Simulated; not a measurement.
# BaHf2NiO5, PBE: a self-consistent calculation at fixed positions

Program: an electronic-structure code (development build), plane waves with its own PAW datasets. The cell is a known structure type with other elements put in, then strained and with its atoms displaced. It was generated, and needn't be a real material.

## Input

Lengths are in Å, energies in eV and positions fractional. Keys for the starting density, mixing and convergence are left out.

```yaml
crystal:
  lattice:
    - [0.065072, 5.333763, -0.068662]
    - [3.637479, 0.042701, -0.059061]
    - [1.938333, 2.754648, -5.386941]
  atoms:
    - { symbol: Ba, position: [0.512957, 0.532752, 0.973955] }
    - { symbol: Hf, position: [0.184899, 0.711782, 0.582805] }
    - { symbol: Hf, position: [0.828152, 0.32989, 0.386883] }
    - { symbol: Ni, position: [0.992985, 0.966487, 0.023041] }
    - { symbol: O, position: [0.414316, 0.190333, 0.679944] }
    - { symbol: O, position: [0.878498, 0.136345, 0.728606] }
    - { symbol: O, position: [0.582978, 0.859972, 0.305364] }
    - { symbol: O, position: [0.047225, 0.828502, 0.327176] }
    - { symbol: O, position: [0.043696, 0.502995, 0.978995] }
kpoints:
  mp_grid: { grid: [4, 5, 4], shift: [0.5, 0.5, 0.5] }
magnetization:
  spin_polarized: false
scf:
  occupations: { method: fermi_dirac }
  lower_state_search: "off"
hamiltonian:
  pseudopotentials: { kind: paw }
  xc: pbe
basis:
  ecutwfc: 420
```

## Result

- Free energy: -46076.2132 eV per cell, -5119.5792 eV per atom (its zero depends on the PAW datasets)
- Energy extrapolated to zero smearing: -46076.1365 eV per cell
- Valence electrons: 110
- k-points at the start of the run: 40
- Spin: not polarised

Electrons near each atom are the smooth valence density's integral over a sphere (radii in Å: Ba 1.40, Hf 1.40, Ni 1.38, O 0.95). The spheres may overlap, only waves up to 11 Å⁻¹ are summed, and the values aren't ionic charges.

| Atom | Electrons |
|---|---|
| Ba 1 | 7.59 |
| Hf 2 | 24.40 |
| Hf 3 | 24.45 |
| Ni 4 | 18.80 |
| O 5 | 5.72 |
| O 6 | 5.75 |
| O 7 | 5.77 |
| O 8 | 5.90 |
| O 9 | 5.90 |

Long-wave Fourier components of the smooth valence density, as its integral over the cell times exp(-iG·r), in electrons:

| h k l | d, Å | Re | Im |
|---|---|---|---|
| 0 0 1 | 5.320 | -15.5 | -3.56 |
| 1 0 1 | 4.814 | 22.6 | -2.48 |
| 1 0 0 | 4.720 | 33.2 | 1.03 |
| 0 1 1 | 3.474 | 7.89 | -0.02 |
| 0 1 0 | 3.407 | 1.90 | 5.52 |
| 1 1 1 | 3.037 | -21.4 | 4.79 |
| 1 0 2 | 2.987 | -11.1 | -7.22 |
| 1 -1 0 | 2.971 | -21.3 | -3.74 |
| 1 0 -1 | 2.920 | -14.9 | 6.51 |
| 1 1 2 | 2.685 | 40.9 | -0.11 |
| 2 0 1 | 2.666 | 34.0 | -4.86 |
| 0 0 2 | 2.660 | 17.2 | 2.11 |
| 1 -1 -1 | 2.608 | 35.4 | 2.35 |
| 1 1 0 | 2.592 | 31.6 | 3.60 |

This state isn't known to be the ground state.
